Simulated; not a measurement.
# Se4Ti2, r2SCAN with spin-orbit coupling: a self-consistent calculation at fixed positions

Program: an electronic-structure code (development build), plane waves with its own PAW datasets. The cell is strained, with displaced atoms. It was generated, and needn't be a real material.

## Input

Lengths are in Å, energies in eV and positions fractional. Keys for the starting density, mixing and convergence are left out.

```yaml
crystal:
  lattice:
    - [5.246053, 2.978084, 0.002436]
    - [-1.808872, 3.082332, -0.105274]
    - [3.618506, -0.205061, 6.327741]
  atoms:
    - { symbol: Se, position: [0.058516, 0.61881, 0.279327] }
    - { symbol: Se, position: [0.539929, 0.237488, 0.232273] }
    - { symbol: Se, position: [0.468874, 0.904786, 0.740821] }
    - { symbol: Se, position: [0.965252, 0.35261, 0.775059] }
    - { symbol: Ti, position: [0.037305, 0.986207, 0.999509] }
    - { symbol: Ti, position: [0.508274, 0.543821, 0.96138] }
kpoints:
  mp_grid: { grid: [4, 5, 3], shift: [0.5, 0.0, 0.5] }
magnetization:
  noncollinear: true
  spin_orbit: true
scf:
  occupations: { method: fermi_dirac }
hamiltonian:
  pseudopotentials: { kind: paw_fr }
  xc: r2scan
basis:
  ecutwfc: 500
```

## Result

- Free energy: -26913.2101 eV per cell, -4485.5350 eV per atom (its zero depends on the PAW datasets)
- Energy extrapolated to zero smearing: -26913.1711 eV per cell
- Valence electrons: 88
- k-points at the start of the run: 30
- Spin: spinor wavefunctions, with every site's spin moment under 0.01 μB

Electrons near each atom are the smooth valence density's integral over a sphere (radii in Å: Se 1.40, Ti 1.40). The spheres may overlap, only waves up to 11 Å⁻¹ are summed, and the values aren't ionic charges.

| Atom | Electrons |
|---|---|
| Se 1 | 14.98 |
| Se 2 | 14.98 |
| Se 3 | 15.25 |
| Se 4 | 15.16 |
| Ti 5 | 10.86 |
| Ti 6 | 10.97 |

Long-wave Fourier components of the smooth valence density, as the integral over the cell of the density times exp(-iG·r), in electrons:

| h k l | d, Å | Re | Im |
|---|---|---|---|
| 0 0 1 | 6.266 | 20.8 | 2.59 |
| 1 0 1 | 5.435 | -2.83 | -1.72 |
| 1 0 0 | 5.435 | -0.82 | -3.04 |
| 0 1 -1 | 3.486 | 2.17 | -10.4 |
| 1 0 2 | 3.434 | 3.02 | 7.18 |
| 1 0 -1 | 3.434 | 0.75 | 1.73 |
| 0 1 0 | 3.381 | -4.77 | -3.72 |
| 0 0 2 | 3.133 | -29.1 | 7.30 |
| 1 -1 1 | 3.091 | -11.6 | -3.39 |
| 1 1 0 | 3.053 | -1.14 | -0.63 |
| 2 0 1 | 3.016 | -6.97 | 1.39 |
| 1 -1 2 | 2.829 | 38.9 | 0.91 |
| 1 1 -1 | 2.799 | -22.9 | 2.45 |
| 0 1 -2 | 2.794 | 7.12 | 16.5 |

This state isn't known to be the ground state.
